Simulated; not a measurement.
# Au4I4, a composed functional: a self-consistent calculation at fixed positions

Program: an electronic-structure code (development build), plane waves with its own PAW datasets. The cell is strained, with displaced atoms. It was generated, and needn't be a real material.

## Input

Lengths are in Å, energies in eV and positions fractional. Keys for the starting density, mixing and convergence are left out.

```yaml
crystal:
  lattice:
    - [4.502233, -0.077291, 0.003464]
    - [-0.077291, 4.368505, -0.006721]
    - [0.010934, -0.021213, 13.816375]
  atoms:
    - { symbol: Au, position: [0.013768, 0.992217, 0.004358] }
    - { symbol: Au, position: [0.51035, 0.010621, 0.501952] }
    - { symbol: Au, position: [0.492383, 0.483349, 0.002015] }
    - { symbol: Au, position: [0.001012, 0.502434, 0.499258] }
    - { symbol: I, position: [0.251337, 0.255237, 0.156434] }
    - { symbol: I, position: [0.257061, 0.242691, 0.645804] }
    - { symbol: I, position: [0.744819, 0.749985, 0.349905] }
    - { symbol: I, position: [0.744964, 0.750972, 0.843679] }
kpoints:
  mp_grid: { grid: [4, 4, 2], shift: [0.5, 0.0, 0.0] }
magnetization:
  spin_polarized: false
scf:
  occupations: { method: fermi_dirac, width: 0.0269 }
  lower_state_search: "off"
hamiltonian:
  pseudopotentials: { kind: paw }
  xc: { exchange: r2scan, correlation: pbe }
total_charge: -2
basis:
  ecutwfc: 500
```

## Result

- Free energy: -82737.9229 eV per cell, -10342.2404 eV per atom (its zero depends on the PAW datasets)
- Energy extrapolated to zero smearing: -82737.9155 eV per cell
- Valence electrons: 146
- k-points at the start of the run: 16
- Spin: not polarised

Electrons near each atom are the smooth valence density's integral over a sphere (radii in Å: Au 1.40, I 1.40). The spheres may overlap, only waves up to 11 Å⁻¹ are summed, and the values aren't ionic charges.

| Atom | Electrons |
|---|---|
| Au 1 | 17.90 |
| Au 2 | 17.97 |
| Au 3 | 17.90 |
| Au 4 | 17.95 |
| I 5 | 15.26 |
| I 6 | 15.28 |
| I 7 | 15.24 |
| I 8 | 15.19 |

Long-wave Fourier components of the smooth valence density, as its integral over the cell times exp(-iG·r), in electrons:

| h k l | d, Å | Re | Im |
|---|---|---|---|
| 0 0 1 | 13.816 | -1.40 | -0.87 |
| 0 0 2 | 6.908 | 48.6 | -1.85 |
| 0 0 3 | 4.605 | -1.25 | -0.46 |
| 1 0 0 | 4.500 | -1.53 | -1.12 |
| 0 1 0 | 4.367 | 0.28 | -1.55 |
| 1 0 1 | 4.281 | -0.66 | -3.42 |
| 1 0 -1 | 4.277 | 1.10 | -1.75 |
| 0 1 -1 | 4.167 | 0.37 | -0.67 |
| 0 1 1 | 4.160 | -1.22 | 1.13 |
| 1 0 2 | 3.773 | -44.5 | -1.72 |
| 1 0 -2 | 3.768 | 45.4 | -1.61 |
| 0 1 -2 | 3.696 | 44.4 | -1.11 |
| 0 1 2 | 3.686 | -44.3 | -3.04 |
| 0 0 4 | 3.454 | 17.6 | -3.52 |

This state isn't known to be the ground state.
